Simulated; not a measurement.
# Si2Pt2Eu, r2SCAN: a self-consistent calculation at fixed positions

Program: an electronic-structure code (development build), plane waves with its own PAW datasets. The cell is a known structure type with other elements put in, at an estimated volume. It was generated, and needn't be a real material.

## Input

Lengths are in Å, energies in eV and positions fractional. Keys for the starting density, mixing and convergence are left out.

```yaml
crystal:
  lattice:
    - [0.0, 4.25226256, 0.0]
    - [4.25226256, 0.0, 0.0]
    - [2.12613078, 2.12613078, -4.9976276]
  atoms:
    - { symbol: Si, position: [0.375, 0.375, 0.25] }
    - { symbol: Si, position: [0.625, 0.625, 0.75] }
    - { symbol: Pt, position: [0.75, 0.25, 0.5] }
    - { symbol: Pt, position: [0.25, 0.75, 0.5] }
    - { symbol: Eu, position: [0.0, 0.0, 0.0] }
kpoints:
  mp_grid: { grid: [5, 5, 4], shift: [0.5, 0.5, 0.0] }
magnetization:
  spin_polarized: false
scf:
  occupations: { method: fermi_dirac, width: 0.0145 }
  lower_state_search: standard
hamiltonian:
  pseudopotentials: { kind: paw }
  xc: r2scan
basis:
  ecutwfc: 500
```

## Result

- Free energy: -35129.7045 eV per cell, -7025.9409 eV per atom (its zero depends on the PAW datasets)
- Energy extrapolated to zero smearing: -35129.7020 eV per cell
- Valence electrons: 61
- k-points at the start of the run: 33
- Spin: not polarised

Electrons near each atom are the smooth valence density's integral over a sphere (radii in Å: Si 1.40, Pt 1.40, Eu 1.40). The spheres may overlap, only waves up to 11 Å⁻¹ are summed, and the values aren't ionic charges.

| Atom | Electrons |
|---|---|
| Si 1 | 3.70 |
| Si 2 | 3.70 |
| Pt 3 | 17.22 |
| Pt 4 | 17.22 |
| Eu 5 | 14.68 |

Long-wave Fourier components of the smooth valence density, as its integral over the cell times exp(-iG·r), in electrons:

| h k l | d, Å | Re | Im |
|---|---|---|---|
| 0 0 1 | 4.998 | -16.4 | 0.00 |
| 0 1 0 | 3.913 | 9.04 | 0.00 |
| 1 0 0 | 3.913 | 9.04 | 0.00 |
| 0 1 1 | 3.913 | 9.04 | 0.00 |
| 1 0 1 | 3.913 | 9.04 | 0.00 |
| 1 -1 0 | 3.007 | -10.2 | 0.00 |
| 1 1 1 | 3.007 | -10.2 | 0.00 |
| 0 1 2 | 2.623 | 9.28 | 0.00 |
| 0 1 -1 | 2.623 | 9.28 | 0.00 |
| 1 0 2 | 2.623 | 9.28 | 0.00 |
| 1 0 -1 | 2.623 | 9.28 | 0.00 |
| 1 -1 1 | 2.576 | 26.7 | 0.00 |
| 1 -1 -1 | 2.576 | 26.7 | 0.00 |
| 1 1 0 | 2.576 | 26.7 | 0.00 |

This state isn't known to be the ground state.
